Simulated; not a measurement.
# EuNaS2, PBEsol +U with spin-orbit coupling: a self-consistent calculation at fixed positions

Program: an electronic-structure code (development build), plane waves with its own PAW datasets. The cell is a known structure type with other elements put in, then strained and with its atoms displaced. It was generated, and needn't be a real material.

## Input

Lengths are in Å, energies in eV and positions fractional. Keys for the starting density, mixing and convergence are left out.

```yaml
crystal:
  lattice:
    - [3.867753, -0.04301, -0.006032]
    - [-1.971124, 3.428945, -0.054912]
    - [-1.956998, 1.038597, 6.651577]
  atoms:
    - { symbol: Eu, position: [0.497163, 0.527331, 0.471719], spin: 7, spin_axis: [0.99994, -0.01112, -0.00156] }
    - { symbol: Na, position: [0.040239, 0.937849, 0.038641] }
    - { symbol: S, position: [0.210538, 0.720112, 0.736403] }
    - { symbol: S, position: [0.740022, 0.252909, 0.30852] }
kpoints:
  mp_grid: { grid: [6, 5, 3], shift: [0.5, 0.0, 0.5] }
magnetization:
  noncollinear: true
  spin_orbit: true
scf:
  occupations: { method: fermi_dirac }
hamiltonian:
  pseudopotentials: { kind: paw_fr }
  xc: pbesol
  hubbard:
    projectors: all-electron-ortho-atomic
    sites: [{ species: Eu, l: f, u_eff: 6.58 }]
basis:
  ecutwfc: 420
```

## Result

- Free energy: -11923.4723 eV per cell, -2980.8681 eV per atom (its zero depends on the PAW datasets)
- Energy extrapolated to zero smearing: -11923.4608 eV per cell
- Valence electrons: 38
- k-points at the start of the run: 90
- Spin: spinor wavefunctions
- Total spin moment of the cell: about (4.5, -3.2, 2.1) μB

Electrons near each atom are the smooth valence density's integral over a sphere (radii in Å: Eu 1.40, Na 1.40, S 1.32). The spheres may overlap, only waves up to 11 Å⁻¹ are summed, and the values aren't ionic charges. The spin moments are the program's own, under a smooth weight round each atom that overlaps its neighbours', so an atom can show some of a neighbour's spin and they needn't add up to the total.

| Atom | Electrons | Spin moment (x, y, z), μB |
|---|---|---|
| Eu 1 | 14.92 | 4.41, -3.10, 2.08 |
| Na 2 | 8.29 | 0.00, 0.00, 0.00 |
| S 3 | 5.30 | -0.05, 0.04, -0.03 |
| S 4 | 5.65 | 0.01, -0.01, 0.01 |

Eigenvalues of the Hubbard occupation matrices (spin and orbital together):

- Eu 1 4f: 0.00 0.00 0.00 0.01 0.01 0.01 0.01 0.13 1.00 1.00 1.00 1.00 1.00 1.00

Long-wave Fourier components of the smooth valence density, as its integral over the cell times exp(-iG·r), in electrons:

| h k l | d, Å | Re | Im |
|---|---|---|---|
| 0 0 1 | 6.665 | -8.77 | -4.12 |
| 0 1 0 | 3.376 | -4.60 | 4.36 |
| 1 -1 -1 | 3.340 | -2.55 | -2.55 |
| 0 0 2 | 3.332 | 10.4 | 2.04 |
| 1 0 0 | 3.275 | -3.04 | -1.76 |
| 1 -1 0 | 3.229 | 9.42 | -2.66 |
| 0 1 1 | 3.190 | 11.2 | 1.39 |
| 1 0 -1 | 3.180 | 11.1 | -3.40 |
| 0 1 -1 | 2.861 | 18.6 | 1.81 |
| 1 -1 -2 | 2.790 | 19.0 | -1.02 |
| 1 0 1 | 2.747 | 18.5 | -1.26 |
| 1 -1 1 | 2.606 | -2.92 | -7.86 |
| 1 0 -2 | 2.585 | -0.42 | 4.76 |
| 0 1 2 | 2.549 | 0.19 | -2.42 |

This state isn't known to be the ground state.
